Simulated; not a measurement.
# Ni6Zn2, a composed functional: a self-consistent calculation at fixed positions

Program: an electronic-structure code (development build), plane waves with its own PAW datasets. The cell is a slab in vacuum. It was generated, and needn't be a real material.

## Input

Lengths are in Å, energies in eV and positions fractional. Keys for the starting density, mixing and convergence are left out.

```yaml
crystal:
  lattice:
    - [3.554698, 0.0, 0.0]
    - [0.060609, -3.584255, 0.0]
    - [0.0, 0.0, 18.592162]
  atoms:
    - { symbol: Ni, position: [0.514839, 0.503677, 0.041893] }
    - { symbol: Ni, position: [0.574767, 0.43836, 0.22865] }
    - { symbol: Ni, position: [0.537574, 0.954584, 0.139047] }
    - { symbol: Ni, position: [0.540332, 0.907273, 0.325099] }
    - { symbol: Ni, position: [0.050496, 0.471733, 0.135941] }
    - { symbol: Ni, position: [0.042753, 0.443727, 0.336414] }
    - { symbol: Zn, position: [0.996196, 0.000584, 0.048057] }
    - { symbol: Zn, position: [0.017688, 0.921862, 0.238683] }
kpoints:
  mp_grid: { grid: [5, 5, 1], shift: [0.0, 0.5, 0.0] }
magnetization:
  spin_polarized: false
scf:
  occupations: { method: fermi_dirac }
  lower_state_search: "off"
hamiltonian:
  pseudopotentials: { kind: paw }
  xc:
    exchange: { pbe: { weight: 1.0, kappa: 0.71, mu: 0.169 } }
    correlation: lda
basis:
  ecutwfc: 420
```

## Result

- Free energy: -41748.7302 eV per cell, -5218.5913 eV per atom (its zero depends on the PAW datasets)
- Energy extrapolated to zero smearing: -41748.5182 eV per cell
- Valence electrons: 132
- k-points at the start of the run: 13
- Spin: not polarised

Electrons near each atom are the smooth valence density's integral over a sphere (radii in Å: Ni 1.38, Zn 1.40). The spheres may overlap, only waves up to 11 Å⁻¹ are summed, and the values aren't ionic charges.

| Atom | Electrons |
|---|---|
| Ni 1 | 17.57 |
| Ni 2 | 17.87 |
| Ni 3 | 17.93 |
| Ni 4 | 17.63 |
| Ni 5 | 17.93 |
| Ni 6 | 17.45 |
| Zn 7 | 11.55 |
| Zn 8 | 11.79 |

Long-wave Fourier components of the smooth valence density, as its integral over the cell times exp(-iG·r), in electrons:

| h k l | d, Å | Re | Im |
|---|---|---|---|
| 0 0 1 | 18.592 | 37.6 | -96.0 |
| 0 0 2 | 9.296 | -27.4 | -26.4 |
| 0 0 3 | 6.197 | 14.3 | -10.3 |
| 0 0 4 | 4.648 | -9.23 | -30.7 |
| 0 0 5 | 3.718 | -11.4 | 7.26 |
| 0 1 0 | 3.584 | -12.8 | 3.69 |
| 1 0 0 | 3.554 | -9.71 | 5.88 |
| 0 1 1 | 3.519 | -2.53 | 7.17 |
| 0 1 -1 | 3.519 | -8.48 | -7.63 |
| 1 0 1 | 3.491 | -2.10 | 7.71 |
| 1 0 -1 | 3.491 | -12.3 | -3.99 |
| 0 1 2 | 3.344 | -2.48 | 1.41 |
| 0 1 -2 | 3.344 | 0.00 | -4.16 |
| 1 0 2 | 3.320 | 2.52 | 1.18 |

This state isn't known to be the ground state.
